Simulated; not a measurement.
# Sr2GaTaO6, LDA: a self-consistent calculation at fixed positions

Program: an electronic-structure code (development build), plane waves with its own PAW datasets. The cell is disordered. It was generated, and needn't be a real material.

## Input

Lengths are in Å, energies in eV and positions fractional. Keys for the starting density, mixing and convergence are left out.

```yaml
crystal:
  lattice:
    - [4.275625, -0.881395, -0.458278]
    - [0.51463, 6.064792, -1.231058]
    - [-0.761907, -0.1345, 5.166432]
  atoms:
    - { symbol: Sr, position: [0.625467, 0.739396, 0.702438] }
    - { symbol: Sr, position: [0.997064, 0.427088, 0.256925] }
    - { symbol: Ga, position: [0.747351, 0.934343, 0.270687] }
    - { symbol: Ta, position: [0.381526, 0.275537, 0.771937] }
    - { symbol: O, position: [0.085919, 0.824616, 0.525461] }
    - { symbol: O, position: [0.575092, 0.221316, 0.390294] }
    - { symbol: O, position: [0.247835, 0.959256, 0.334196] }
    - { symbol: O, position: [0.00939, 0.083677, 0.914719] }
    - { symbol: O, position: [0.886404, 0.393529, 0.691005] }
    - { symbol: O, position: [0.522389, 0.61316, 0.169183] }
kpoints:
  mp_grid: { grid: [4, 3, 4], shift: [0.5, 0.0, 0.5] }
magnetization:
  spin_polarized: false
scf:
  occupations: { method: fermi_dirac }
  lower_state_search: "off"
hamiltonian:
  pseudopotentials: { kind: paw }
  xc: lda
total_charge: -1
basis:
  ecutwfc: 420
```

## Result

- Free energy: -23593.6033 eV per cell, -2359.3603 eV per atom (its zero depends on the PAW datasets)
- Energy extrapolated to zero smearing: -23593.5116 eV per cell
- Valence electrons: 83
- k-points at the start of the run: 24
- Spin: not polarised

Electrons near each atom are the smooth valence density's integral over a sphere (radii in Å: Sr 1.40, Ga 1.40, Ta 1.40, O 0.95). The spheres may overlap, only waves up to 11 Å⁻¹ are summed, and the values aren't ionic charges.

| Atom | Electrons |
|---|---|
| Sr 1 | 8.29 |
| Sr 2 | 8.33 |
| Ga 3 | 12.46 |
| Ta 4 | 10.96 |
| O 5 | 5.65 |
| O 6 | 5.57 |
| O 7 | 5.50 |
| O 8 | 5.55 |
| O 9 | 5.58 |
| O 10 | 5.61 |

Long-wave Fourier components of the smooth valence density, as its integral over the cell times exp(-iG·r), in electrons:

| h k l | d, Å | Re | Im |
|---|---|---|---|
| 0 1 0 | 5.961 | 6.40 | -3.21 |
| 0 0 1 | 4.890 | -9.21 | -5.77 |
| 0 1 -1 | 4.394 | -11.3 | 3.72 |
| 1 0 0 | 4.206 | -0.77 | 7.53 |
| 1 -1 0 | 3.729 | 8.45 | 1.75 |
| 1 0 -1 | 3.727 | -6.98 | 0.47 |
| 0 1 1 | 3.368 | 4.98 | -11.4 |
| 1 1 -1 | 3.250 | -4.05 | -3.66 |
| 1 1 0 | 3.204 | -2.99 | 0.13 |
| 1 -1 -1 | 3.078 | 1.82 | 3.06 |
| 0 2 0 | 2.981 | -0.69 | 11.8 |
| 0 2 -1 | 2.911 | 2.17 | 7.51 |
| 1 -1 1 | 2.864 | 15.9 | 15.2 |
| 1 0 1 | 2.832 | 5.82 | -0.27 |

This state isn't known to be the ground state.
